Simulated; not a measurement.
# CsGdS2, a composed functional: a self-consistent calculation at fixed positions

Program: an electronic-structure code (development build), plane waves with its own PAW datasets. The cell is strained, with displaced atoms. It was generated, and needn't be a real material.

## Input

Lengths are in Å, energies in eV and positions fractional. Keys for the starting density, mixing and convergence are left out.

```yaml
crystal:
  lattice:
    - [2.061663, 3.555001, -0.007549]
    - [-2.062262, 3.555347, 0.017525]
    - [-2.110866, 1.196438, 7.980371]
  atoms:
    - { symbol: Cs, position: [0.039461, 0.028377, 0.02308] }
    - { symbol: Gd, position: [0.600922, 0.957931, 0.501136], spin: 7.0 }
    - { symbol: S, position: [0.211273, 0.568545, 0.686163] }
    - { symbol: S, position: [0.854251, 0.452162, 0.253243] }
kpoints:
  mp_grid: { grid: [3, 3, 1], shift: [0, 0, 0] }
magnetization:
  spin_polarized: true
scf:
  occupations: { method: fermi_dirac }
hamiltonian:
  pseudopotentials: { kind: paw }
  xc: { preset: r2scan0, exx: 0.33 }
basis:
  ecutwfc: 500
```

## Result

The hybrid ran on the mesh above. Its free energy and density were then corrected to a 5×5×3 mesh, by adding the change that an r2SCAN run showed between the two meshes.

- Free energy: -16847.9997 eV per cell, -4211.9999 eV per atom (its zero depends on the PAW datasets)
- Valence electrons: 39
- k-points at the start of the run: 5
- Spin: collinear
- Total spin moment of the cell: about 7.0 μB

Electrons near each atom are the smooth valence density's integral over a sphere (radii in Å: Cs 1.40, Gd 1.40, S 1.32). The spheres may overlap, only waves up to 11 Å⁻¹ are summed, and the values aren't ionic charges. The spin moments are the program's own, from other spheres that don't overlap.

| Atom | Electrons | Spin moment, μB |
|---|---|---|
| Cs 1 | 6.77 | 0.00 |
| Gd 2 | 15.53 | 6.97 |
| S 3 | 5.45 | -0.05 |
| S 4 | 5.39 | -0.05 |

Long-wave Fourier components of the smooth valence density, as its integral over the cell times exp(-iG·r), in electrons:

| h k l | d, Å | Re | Im |
|---|---|---|---|
| 0 0 1 | 7.966 | -11.0 | -1.46 |
| 0 0 2 | 3.983 | 10.3 | -4.14 |
| 0 1 1 | 3.534 | -8.56 | -4.37 |
| 1 0 0 | 3.523 | -2.48 | 5.30 |
| 1 1 0 | 3.515 | -7.78 | 2.72 |
| 1 0 -1 | 3.426 | 7.04 | -4.65 |
| 1 1 1 | 3.410 | 7.51 | -5.74 |
| 0 1 0 | 3.407 | 8.59 | 2.74 |
| 0 1 2 | 3.079 | 18.5 | 3.02 |
| 1 1 -1 | 3.051 | 17.8 | -7.10 |
| 1 0 1 | 3.050 | 15.6 | -7.41 |
| 1 0 -2 | 2.871 | -5.47 | 5.93 |
| 1 1 2 | 2.856 | -4.74 | 2.28 |
| 0 1 -1 | 2.843 | -4.26 | -3.48 |

This state isn't known to be the ground state.
